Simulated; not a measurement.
# KCl, B3LYP5: a self-consistent calculation at fixed positions

Program: an electronic-structure code (development build), plane waves with its own PAW datasets. The cell is a known structure type with other elements put in, then strained and with its atoms displaced. It was generated, and needn't be a real material.

## Input

Lengths are in Å, energies in eV and positions fractional. Keys for the starting density, mixing and convergence are left out.

```yaml
crystal:
  lattice:
    - [-0.0312, 3.092201, 3.054732]
    - [3.093709, -0.011451, 3.034982]
    - [3.162408, 3.14115, -0.08015]
  atoms:
    - { symbol: K, position: [0.015127, 0.956114, 0.993822] }
    - { symbol: Cl, position: [0.458332, 0.495005, 0.565161] }
kpoints:
  mp_grid: { grid: [3, 3, 3], shift: [0, 0, 0] }
magnetization:
  spin_polarized: false
scf:
  occupations: { method: fermi_dirac }
hamiltonian:
  pseudopotentials: { kind: paw }
  xc: b3lyp5
basis:
  ecutwfc: 420
```

## Result

The hybrid ran on the mesh above. Its free energy and density were then corrected to a 5×5×5 mesh, by adding the change that a BLYP run showed between the two meshes.

- Free energy: -2629.0981 eV per cell, -1314.5490 eV per atom (its zero depends on the PAW datasets)
- Valence electrons: 16
- k-points at the start of the run: 14
- Spin: not polarised

Electrons near each atom are the smooth valence density's integral over a sphere (radii in Å: K 1.40, Cl 1.28). The spheres may overlap, only waves up to 11 Å⁻¹ are summed, and the values aren't ionic charges.

| Atom | Electrons |
|---|---|
| K 1 | 7.85 |
| Cl 2 | 6.26 |

Long-wave Fourier components of the smooth valence density, as its integral over the cell times exp(-iG·r), in electrons:

| h k l | d, Å | Re | Im |
|---|---|---|---|
| 0 0 1 | 3.675 | 1.72 | 2.05 |
| 1 0 0 | 3.599 | 1.49 | -1.72 |
| 0 1 0 | 3.569 | 1.16 | 1.44 |
| 1 1 1 | 3.551 | 1.27 | 1.77 |
| 0 1 1 | 3.142 | 8.58 | 0.20 |
| 1 0 1 | 3.122 | 9.00 | -0.86 |
| 1 1 0 | 3.083 | 8.68 | 2.02 |
| 1 0 -1 | 2.237 | 5.06 | 0.74 |
| 1 1 2 | 2.228 | 5.09 | -0.07 |
| 0 1 -1 | 2.215 | 5.13 | 1.64 |
| 1 -1 0 | 2.202 | 5.06 | -0.83 |
| 2 1 1 | 2.173 | 5.16 | 0.69 |
| 1 2 1 | 2.167 | 4.76 | 1.46 |
| 0 1 2 | 1.917 | 1.76 | 1.76 |

This state isn't known to be the ground state.
